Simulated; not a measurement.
# N2Yb, BLYP: a self-consistent calculation at fixed positions

Program: an electronic-structure code (development build), plane waves with its own PAW datasets. The cell is a known structure type with other elements put in, at an estimated volume. It was generated, and needn't be a real material.

## Input

Lengths are in Å, energies in eV and positions fractional. Keys for the starting density, mixing and convergence are left out.

```yaml
crystal:
  lattice:
    - [0.0, 2.472861, 2.472861]
    - [2.472861, 0.0, 2.472861]
    - [2.472861, 2.472861, 0.0]
  atoms:
    - { symbol: "N", position: [0.25, 0.25, 0.25] }
    - { symbol: "N", position: [0.75, 0.75, 0.75] }
    - { symbol: Yb, position: [0.0, 0.0, 0.0] }
kpoints:
  mp_grid: { grid: [6, 6, 6], shift: [0.0, 0.0, 0.0] }
magnetization:
  spin_polarized: false
scf:
  occupations: { method: fermi_dirac }
  lower_state_search: "off"
hamiltonian:
  pseudopotentials: { kind: paw }
  xc: blyp
basis:
  ecutwfc: 420
```

## Result

- Free energy: -14586.4188 eV per cell, -4862.1396 eV per atom (its zero depends on the PAW datasets)
- Energy extrapolated to zero smearing: -14586.3620 eV per cell
- Valence electrons: 34
- k-points at the start of the run: 16
- Spin: not polarised

Electrons near each atom are the smooth valence density's integral over a sphere (radii in Å: N 1.02, Yb 1.40). The spheres may overlap, only waves up to 11 Å⁻¹ are summed, and the values aren't ionic charges.

| Atom | Electrons |
|---|---|
| N 1 | 4.85 |
| N 2 | 4.85 |
| Yb 3 | 23.05 |

Long-wave Fourier components of the smooth valence density, as its integral over the cell times exp(-iG·r), in electrons:

| h k l | d, Å | Re | Im |
|---|---|---|---|
| 0 0 1 | 2.855 | 15.9 | 0.00 |
| 0 1 0 | 2.855 | 15.9 | 0.00 |
| 1 0 0 | 2.855 | 15.9 | 0.00 |
| 1 1 1 | 2.855 | 15.9 | 0.00 |
| 0 1 1 | 2.473 | 8.64 | 0.00 |
| 1 0 1 | 2.473 | 8.64 | 0.00 |
| 1 1 0 | 2.473 | 8.64 | 0.00 |
| 0 1 -1 | 1.749 | 13.1 | 0.00 |
| 1 0 -1 | 1.749 | 13.1 | 0.00 |
| 1 1 2 | 1.749 | 13.1 | 0.00 |
| 1 -1 0 | 1.749 | 13.1 | 0.00 |
| 1 2 1 | 1.749 | 13.1 | 0.00 |
| 2 1 1 | 1.749 | 13.1 | 0.00 |
| 0 1 2 | 1.491 | 7.72 | 0.00 |

This state isn't known to be the ground state.
